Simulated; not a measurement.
# Sn2Li5, r2SCAN: a self-consistent calculation at fixed positions

Program: an electronic-structure code (development build), plane waves with its own PAW datasets. The cell is strained, with displaced atoms. It was generated, and needn't be a real material.

## Input

Lengths are in Å, energies in eV and positions fractional. Keys for the starting density, mixing and convergence are left out.

```yaml
crystal:
  lattice:
    - [2.397734, 4.135426, -0.080194]
    - [-2.396296, 4.134597, -0.094901]
    - [0.02003, -2.897647, 6.654037]
  atoms:
    - { symbol: Sn, position: [0.086246, 0.064887, 0.217896] }
    - { symbol: Sn, position: [0.920108, 0.936712, 0.783696] }
    - { symbol: Li, position: [0.489199, 0.496343, 0.503814] }
    - { symbol: Li, position: [0.215625, 0.190985, 0.634437] }
    - { symbol: Li, position: [0.779911, 0.795364, 0.366168] }
    - { symbol: Li, position: [0.339497, 0.353024, 0.048595] }
    - { symbol: Li, position: [0.654836, 0.653228, 0.952809] }
kpoints:
  mp_grid: { grid: [5, 5, 3], shift: [0.5, 0.5, 0.5] }
magnetization:
  spin_polarized: false
scf:
  occupations: { method: fermi_dirac }
  lower_state_search: "off"
hamiltonian:
  pseudopotentials: { kind: paw }
  xc: r2scan
basis:
  ecutwfc: 500
```

## Result

- Free energy: -13105.9371 eV per cell, -1872.2767 eV per atom (its zero depends on the PAW datasets)
- Energy extrapolated to zero smearing: -13105.9183 eV per cell
- Valence electrons: 43
- k-points at the start of the run: 38
- Spin: not polarised

Electrons near each atom are the smooth valence density's integral over a sphere (radii in Å: Sn 1.40, Li 1.40). The spheres may overlap, only waves up to 11 Å⁻¹ are summed, and the values aren't ionic charges.

| Atom | Electrons |
|---|---|
| Sn 1 | 12.30 |
| Sn 2 | 12.30 |
| Li 3 | 2.48 |
| Li 4 | 2.69 |
| Li 5 | 2.69 |
| Li 6 | 2.60 |
| Li 7 | 2.60 |

Long-wave Fourier components of the smooth valence density, as its integral over the cell times exp(-iG·r), in electrons:

| h k l | d, Å | Re | Im |
|---|---|---|---|
| 0 0 1 | 6.591 | 3.95 | 0.02 |
| 1 1 -1 | 4.080 | 14.5 | -0.58 |
| 1 0 0 | 4.046 | 14.0 | -0.53 |
| 0 1 0 | 4.036 | 15.4 | -0.03 |
| 0 1 -1 | 3.860 | 8.15 | -0.06 |
| 1 0 -1 | 3.847 | 10.4 | -0.09 |
| 1 1 0 | 3.756 | 8.64 | -0.31 |
| 0 0 2 | 3.296 | -11.8 | 0.04 |
| 1 1 -2 | 3.239 | -3.05 | 0.45 |
| 1 0 1 | 3.153 | -4.11 | 0.20 |
| 0 1 1 | 3.136 | -2.62 | 0.19 |
| 0 1 -2 | 2.901 | -9.46 | -0.03 |
| 1 0 -2 | 2.885 | -7.58 | -0.05 |
| 1 1 1 | 2.798 | -8.62 | 0.37 |

This state isn't known to be the ground state.
